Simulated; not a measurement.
# Sc2Co2O6, r2SCAN: a self-consistent calculation at fixed positions

Program: an electronic-structure code (development build), plane waves with its own PAW datasets. The cell is a known structure type with other elements put in, then strained and with its atoms displaced. It was generated, and needn't be a real material.

## Input

Lengths are in Å, energies in eV and positions fractional. Keys for the starting density, mixing and convergence are left out.

```yaml
crystal:
  lattice:
    - [2.591614, 4.446602, -0.029259]
    - [-2.477316, 4.380612, -0.023111]
    - [-0.043596, -2.969429, 4.638477]
  atoms:
    - { symbol: Sc, position: [0.207128, 0.24605, 0.603581] }
    - { symbol: Sc, position: [0.717372, 0.724065, 0.157651] }
    - { symbol: Co, position: [0.994462, 0.97215, 0.009674] }
    - { symbol: Co, position: [0.487407, 0.506787, 0.541282] }
    - { symbol: O, position: [0.076302, 0.406309, 0.28601] }
    - { symbol: O, position: [0.753964, 0.164139, 0.312601] }
    - { symbol: O, position: [0.368756, 0.81742, 0.30708] }
    - { symbol: O, position: [0.319927, 0.903772, 0.811808] }
    - { symbol: O, position: [0.873552, 0.597854, 0.778766] }
    - { symbol: O, position: [0.63025, 0.374377, 0.823796] }
kpoints:
  mp_grid: { grid: [4, 4, 4], shift: [0.0, 0.0, 0.0] }
magnetization:
  spin_polarized: false
scf:
  occupations: { method: fermi_dirac }
  lower_state_search: "off"
hamiltonian:
  pseudopotentials: { kind: paw }
  xc: r2scan
basis:
  ecutwfc: 500
```

## Result

- Free energy: -17961.2556 eV per cell, -1796.1256 eV per atom (its zero depends on the PAW datasets)
- Energy extrapolated to zero smearing: -17961.2470 eV per cell
- Valence electrons: 92
- k-points at the start of the run: 36
- Spin: not polarised

Electrons near each atom are the smooth valence density's integral over a sphere (radii in Å: Sc 1.40, Co 1.39, O 0.95). The spheres may overlap, only waves up to 11 Å⁻¹ are summed, and the values aren't ionic charges.

| Atom | Electrons |
|---|---|
| Sc 1 | 10.28 |
| Sc 2 | 10.68 |
| Co 3 | 16.77 |
| Co 4 | 17.98 |
| O 5 | 5.85 |
| O 6 | 5.74 |
| O 7 | 5.75 |
| O 8 | 5.68 |
| O 9 | 5.76 |
| O 10 | 5.90 |

Long-wave Fourier components of the smooth valence density, as its integral over the cell times exp(-iG·r), in electrons:

| h k l | d, Å | Re | Im |
|---|---|---|---|
| 0 0 1 | 4.621 | -1.30 | 0.71 |
| 1 0 0 | 4.223 | -0.38 | 1.28 |
| 1 1 -1 | 4.219 | 0.30 | -2.40 |
| 0 1 0 | 4.143 | -4.42 | 2.59 |
| 1 0 -1 | 3.755 | 15.7 | 16.3 |
| 1 1 0 | 3.703 | 15.3 | -10.2 |
| 0 1 -1 | 3.689 | 18.3 | 19.1 |
| 1 1 -2 | 2.741 | 21.7 | 1.46 |
| 1 0 1 | 2.723 | 25.2 | 5.13 |
| 0 1 1 | 2.704 | 25.3 | 3.99 |
| 2 1 -1 | 2.573 | 26.5 | 3.92 |
| 1 -1 0 | 2.534 | 19.8 | -1.68 |
| 1 2 -1 | 2.516 | 20.5 | 8.41 |
| 1 0 -2 | 2.361 | 2.62 | -5.79 |

This state isn't known to be the ground state.
